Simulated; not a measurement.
# La4I2Os4, a composed functional: a self-consistent calculation at fixed positions

Program: an electronic-structure code (development build), plane waves with its own PAW datasets. The cell is a known structure type with other elements put in, at an estimated volume. It was generated, and needn't be a real material.

## Input

Lengths are in Å, energies in eV and positions fractional. Keys for the starting density, mixing and convergence are left out.

```yaml
crystal:
  lattice:
    - [4.1379115, 0.0, 0.0]
    - [-2.06895525, 3.58353892, 0.0]
    - [0.0, 0.0, 18.14574124]
  atoms:
    - { symbol: La, position: [0.0, 0.0, 0.39078] }
    - { symbol: La, position: [0.0, 0.0, 0.89078] }
    - { symbol: La, position: [0.0, 0.0, 0.10922] }
    - { symbol: La, position: [0.0, 0.0, 0.60922] }
    - { symbol: I, position: [0.6667, 0.3333, 0.25] }
    - { symbol: I, position: [0.3334, 0.6667, 0.75] }
    - { symbol: Os, position: [0.6667, 0.3333, 0.50262] }
    - { symbol: Os, position: [0.3334, 0.6667, 0.00262] }
    - { symbol: Os, position: [0.6667, 0.3333, 0.99738] }
    - { symbol: Os, position: [0.3333, 0.6666, 0.49738] }
kpoints:
  mp_grid: { grid: [5, 5, 1], shift: [0.0, 0.0, 0.5] }
magnetization:
  spin_polarized: false
scf:
  occupations: { method: fermi_dirac }
  lower_state_search: "off"
hamiltonian:
  pseudopotentials: { kind: paw }
  xc: { exchange: pbe, correlation: lyp }
basis:
  ecutwfc: 420
```

## Result

- Free energy: -85484.2996 eV per cell, -8548.4300 eV per atom (its zero depends on the PAW datasets)
- Energy extrapolated to zero smearing: -85484.1289 eV per cell
- Valence electrons: 142
- k-points at the start of the run: 13
- Spin: not polarised

Electrons near each atom are the smooth valence density's integral over a sphere (radii in Å: La 1.40, I 1.40, Os 1.40). The spheres may overlap, only waves up to 11 Å⁻¹ are summed, and the values aren't ionic charges.

| Atom | Electrons |
|---|---|
| La 1 | 8.32 |
| La 2 | 8.32 |
| La 3 | 8.32 |
| La 4 | 8.32 |
| I 5 | 15.19 |
| I 6 | 15.19 |
| Os 7 | 15.39 |
| Os 8 | 15.39 |
| Os 9 | 15.39 |
| Os 10 | 15.39 |

Long-wave Fourier components of the smooth valence density, as its integral over the cell times exp(-iG·r), in electrons:

| h k l | d, Å | Re | Im |
|---|---|---|---|
| 0 0 2 | 9.073 | 35.9 | 0.00 |
| 0 0 4 | 4.536 | 51.1 | 0.00 |
| 0 1 0 | 3.583 | -12.0 | 0.00 |
| 1 0 0 | 3.583 | -12.0 | 0.01 |
| 1 -1 0 | 3.583 | -12.0 | 0.01 |
| 0 1 1 | 3.516 | -19.2 | 0.00 |
| 0 1 -1 | 3.516 | 19.3 | 0.00 |
| 1 0 1 | 3.516 | 19.2 | 0.00 |
| 1 0 -1 | 3.516 | -19.3 | 0.01 |
| 1 -1 1 | 3.516 | -19.3 | 0.01 |
| 1 -1 -1 | 3.516 | 19.3 | -0.01 |
| 0 1 2 | 3.333 | -5.26 | 0.00 |
| 0 1 -2 | 3.333 | -5.26 | 0.00 |
| 1 0 2 | 3.333 | -5.26 | 0.00 |

This state isn't known to be the ground state.
